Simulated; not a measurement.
# LuNH3F3, PBE: a self-consistent calculation at fixed positions

Program: an electronic-structure code (development build), plane waves with its own PAW datasets. The system is an isolated atom, molecule or cluster in a periodic box.

## Input

Lengths are in Å, energies in eV and positions fractional. Keys for the starting density, mixing and convergence are left out.

```yaml
crystal:
  lattice:
    - [14.298502, 0.0, 0.0]
    - [0.0, 14.298502, 0.0]
    - [0.0, 0.0, 14.298502]
  atoms:
    - { symbol: Lu, position: [0.5, 0.5, 0.5] }
    - { symbol: "N", position: [0.600435717, 0.600435717, 0.600435717] }
    - { symbol: H, position: [0.588092418, 0.588092418, 0.669603133] }
    - { symbol: H, position: [0.669603133, 0.588092418, 0.588092418] }
    - { symbol: H, position: [0.588092418, 0.669603133, 0.588092418] }
    - { symbol: F, position: [0.59596973, 0.40403027, 0.40403027] }
    - { symbol: F, position: [0.40403027, 0.59596973, 0.40403027] }
    - { symbol: F, position: [0.40403027, 0.40403027, 0.59596973] }
kpoints:
  mp_grid: { grid: [1, 1, 1], shift: [0.0, 0.0, 0.0] }
magnetization:
  spin_polarized: false
scf:
  occupations: { method: gaussian, width: 0.1534 }
  lower_state_search: "off"
hamiltonian:
  pseudopotentials: { kind: paw }
  xc: pbe
basis:
  ecutwfc: 420
```

## Result

- Free energy: -17592.8952 eV per cell, -2199.1119 eV per atom (its zero depends on the PAW datasets)
- Energy extrapolated to zero smearing: -17592.8952 eV per cell
- Valence electrons: 54
- k-points at the start of the run: 1
- Spin: not polarised

Electrons near each atom are the smooth valence density's integral over a sphere (radii in Å: Lu 1.40, N 1.02, H 0.66, F 0.96). The spheres may overlap, only waves up to 11 Å⁻¹ are summed, and the values aren't ionic charges.

| Atom | Electrons |
|---|---|
| Lu 1 | 22.53 |
| N 2 | 5.48 |
| H 3 | 0.94 |
| H 4 | 0.94 |
| H 5 | 0.94 |
| F 6 | 6.59 |
| F 7 | 6.59 |
| F 8 | 6.59 |

Long-wave Fourier components of the smooth valence density, as its integral over the cell times exp(-iG·r), in electrons:

| h k l | d, Å | Re | Im |
|---|---|---|---|
| 0 0 1 | 14.299 | -47.6 | 0.37 |
| 0 1 0 | 14.299 | -47.6 | 0.37 |
| 1 0 0 | 14.299 | -47.6 | 0.37 |
| 0 1 1 | 10.111 | 42.0 | -0.27 |
| 0 1 -1 | 10.111 | 42.7 | 0.00 |
| 1 0 1 | 10.111 | 42.0 | -0.27 |
| 1 0 -1 | 10.111 | 42.7 | 0.00 |
| 1 1 0 | 10.111 | 42.0 | -0.27 |
| 1 -1 0 | 10.111 | 42.7 | 0.00 |
| 1 1 1 | 8.255 | -37.6 | -5.58 |
| 1 1 -1 | 8.255 | -38.3 | 5.50 |
| 1 -1 1 | 8.255 | -38.3 | 5.50 |
| 1 -1 -1 | 8.255 | -38.3 | -5.50 |
| 0 0 2 | 7.149 | 31.6 | -0.05 |

This state isn't known to be the ground state.
